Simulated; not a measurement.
# Eu4, PBE +U: a self-consistent calculation at fixed positions

Program: an electronic-structure code (development build), plane waves with its own PAW datasets. The cell is strained, with displaced atoms. It was generated, and needn't be a real material.

## Input

Lengths are in Å, energies in eV and positions fractional. Keys for the starting density, mixing and convergence are left out.

```yaml
crystal:
  lattice:
    - [-4.685409, 0.157358, 4.509496]
    - [4.694213, -0.009204, 4.518301]
    - [-0.083281, 4.490943, 0.074077]
  atoms:
    - { symbol: Eu, position: [0.015534, 0.983579, 0.913738] }
    - { symbol: Eu, position: [0.006477, 0.474948, 0.520851] }
    - { symbol: Eu, position: [0.46042, 0.020319, 0.554662] }
    - { symbol: Eu, position: [0.487954, 0.479386, 0.069788] }
kpoints:
  mp_grid: { grid: [3, 3, 4], shift: [0.5, 0.5, 0.5] }
magnetization:
  spin_polarized: false
scf:
  occupations: { method: fermi_dirac }
hamiltonian:
  pseudopotentials: { kind: paw }
  xc: pbe
  hubbard:
    projectors: all-electron-ortho-atomic
    sites: [{ species: Eu, l: f, u_eff: 5.59 }]
basis:
  ecutwfc: 420
```

## Result

- Free energy: -35030.7513 eV per cell, -8757.6878 eV per atom (its zero depends on the PAW datasets)
- Energy extrapolated to zero smearing: -35030.4506 eV per cell
- Valence electrons: 68
- k-points at the start of the run: 18
- Spin: not polarised

Electrons near each atom are the smooth valence density's integral over a sphere (radii in Å: Eu 1.40). The spheres may overlap, only waves up to 11 Å⁻¹ are summed, and the values aren't ionic charges.

| Atom | Electrons |
|---|---|
| Eu 1 | 14.60 |
| Eu 2 | 14.57 |
| Eu 3 | 14.60 |
| Eu 4 | 14.58 |

Eigenvalues of the Hubbard occupation matrices (for one spin):

- Eu 1 4f: 0.00 0.00 0.00 0.21 1.00 1.00 1.00
- Eu 2 4f: 0.00 0.00 0.00 0.22 1.00 1.00 1.00
- Eu 3 4f: 0.00 0.00 0.00 0.21 1.00 1.00 1.00
- Eu 4 4f: 0.00 0.00 0.00 0.23 1.00 1.00 1.00

Long-wave Fourier components of the smooth valence density, as its integral over the cell times exp(-iG·r), in electrons:

| h k l | d, Å | Re | Im |
|---|---|---|---|
| 0 1 0 | 6.511 | 0.13 | -4.58 |
| 1 0 0 | 6.492 | 0.42 | -6.79 |
| 1 -1 0 | 4.687 | 0.89 | -5.49 |
| 1 1 0 | 4.512 | -0.08 | -0.36 |
| 0 0 1 | 4.487 | -2.14 | 7.05 |
| 1 0 1 | 3.779 | -0.21 | 9.73 |
| 0 1 -1 | 3.697 | 0.48 | -9.92 |
| 0 1 1 | 3.692 | -0.48 | 15.4 |
| 1 0 -1 | 3.610 | -2.63 | -6.77 |
| 1 -1 1 | 3.302 | 38.8 | -4.41 |
| 0 2 0 | 3.255 | 39.3 | 5.27 |
| 2 0 0 | 3.246 | 38.9 | 3.57 |
| 1 1 1 | 3.235 | 38.6 | 0.55 |
| 1 -1 -1 | 3.184 | 34.1 | 2.90 |

A later search on this cell and these settings reached a state 2.1 meV per atom lower, so the state above isn't the ground state.
